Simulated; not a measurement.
# Ca7F2Hf3, r2SCAN: a self-consistent calculation at fixed positions

Program: an electronic-structure code (development build), plane waves with its own PAW datasets. The cell is a known structure type with other elements put in, then strained and with its atoms displaced. It was generated, and needn't be a real material.

## Input

Lengths are in Å, energies in eV and positions fractional. Keys for the starting density, mixing and convergence are left out.

```yaml
crystal:
  lattice:
    - [4.864332, -0.011588, -0.018143]
    - [2.461445, -12.233111, -0.018598]
    - [0.018069, -0.003755, -4.837367]
  atoms:
    - { symbol: Ca, position: [0.01801, 0.995252, 0.015861] }
    - { symbol: F, position: [0.111512, 0.804271, 0.005939] }
    - { symbol: F, position: [0.90256, 0.19846, 0.990617] }
    - { symbol: Ca, position: [0.409099, 0.202484, 0.02749] }
    - { symbol: Ca, position: [0.597819, 0.806534, 0.993067] }
    - { symbol: Ca, position: [0.206428, 0.597065, 0.002321] }
    - { symbol: Ca, position: [0.81225, 0.39688, 0.986233] }
    - { symbol: Hf, position: [0.310435, 0.417378, 0.526947] }
    - { symbol: Hf, position: [0.707664, 0.591162, 0.500444] }
    - { symbol: Hf, position: [0.492129, 0.998379, 0.492462] }
    - { symbol: Ca, position: [0.10664, 0.801887, 0.509601] }
    - { symbol: Ca, position: [0.882121, 0.20441, 0.500759] }
kpoints:
  mp_grid: { grid: [4, 2, 4], shift: [0.5, 0.0, 0.5] }
magnetization:
  spin_polarized: false
scf:
  occupations: { method: gaussian, width: 0.211 }
  lower_state_search: "off"
hamiltonian:
  pseudopotentials: { kind: paw }
  xc: r2scan
basis:
  ecutwfc: 500
```

## Result

- Free energy: -61570.1125 eV per cell, -5130.8427 eV per atom (its zero depends on the PAW datasets)
- Energy extrapolated to zero smearing: -61569.8804 eV per cell
- Valence electrons: 162
- k-points at the start of the run: 16
- Spin: not polarised

Electrons near each atom are the smooth valence density's integral over a sphere (radii in Å: Ca 1.40, F 0.96, Hf 1.40). The spheres may overlap, only waves up to 11 Å⁻¹ are summed, and the values aren't ionic charges.

| Atom | Electrons |
|---|---|
| Ca 1 | 8.57 |
| F 2 | 6.77 |
| F 3 | 6.77 |
| Ca 4 | 8.52 |
| Ca 5 | 8.55 |
| Ca 6 | 8.54 |
| Ca 7 | 8.55 |
| Hf 8 | 23.82 |
| Hf 9 | 23.79 |
| Hf 10 | 23.80 |
| Ca 11 | 8.54 |
| Ca 12 | 8.53 |

Long-wave Fourier components of the smooth valence density, as its integral over the cell times exp(-iG·r), in electrons:

| h k l | d, Å | Re | Im |
|---|---|---|---|
| 0 1 0 | 12.227 | -7.47 | 1.08 |
| 0 2 0 | 6.114 | 21.2 | 1.53 |
| 0 0 1 | 4.837 | -30.0 | 2.17 |
| 1 1 0 | 4.775 | -8.11 | -1.05 |
| 1 0 0 | 4.766 | -14.3 | -1.21 |
| 0 1 1 | 4.500 | 15.4 | -6.74 |
| 0 1 -1 | 4.496 | 13.6 | 4.14 |
| 1 2 0 | 4.186 | 1.74 | -4.93 |
| 1 -1 0 | 4.168 | 0.76 | -2.02 |
| 0 3 0 | 4.076 | 1.69 | 3.17 |
| 0 2 1 | 3.796 | -40.0 | 2.23 |
| 0 2 -1 | 3.791 | -31.8 | 1.22 |
| 1 3 0 | 3.457 | -47.4 | 3.09 |
| 1 -2 0 | 3.441 | -48.6 | -2.82 |

This state isn't known to be the ground state.
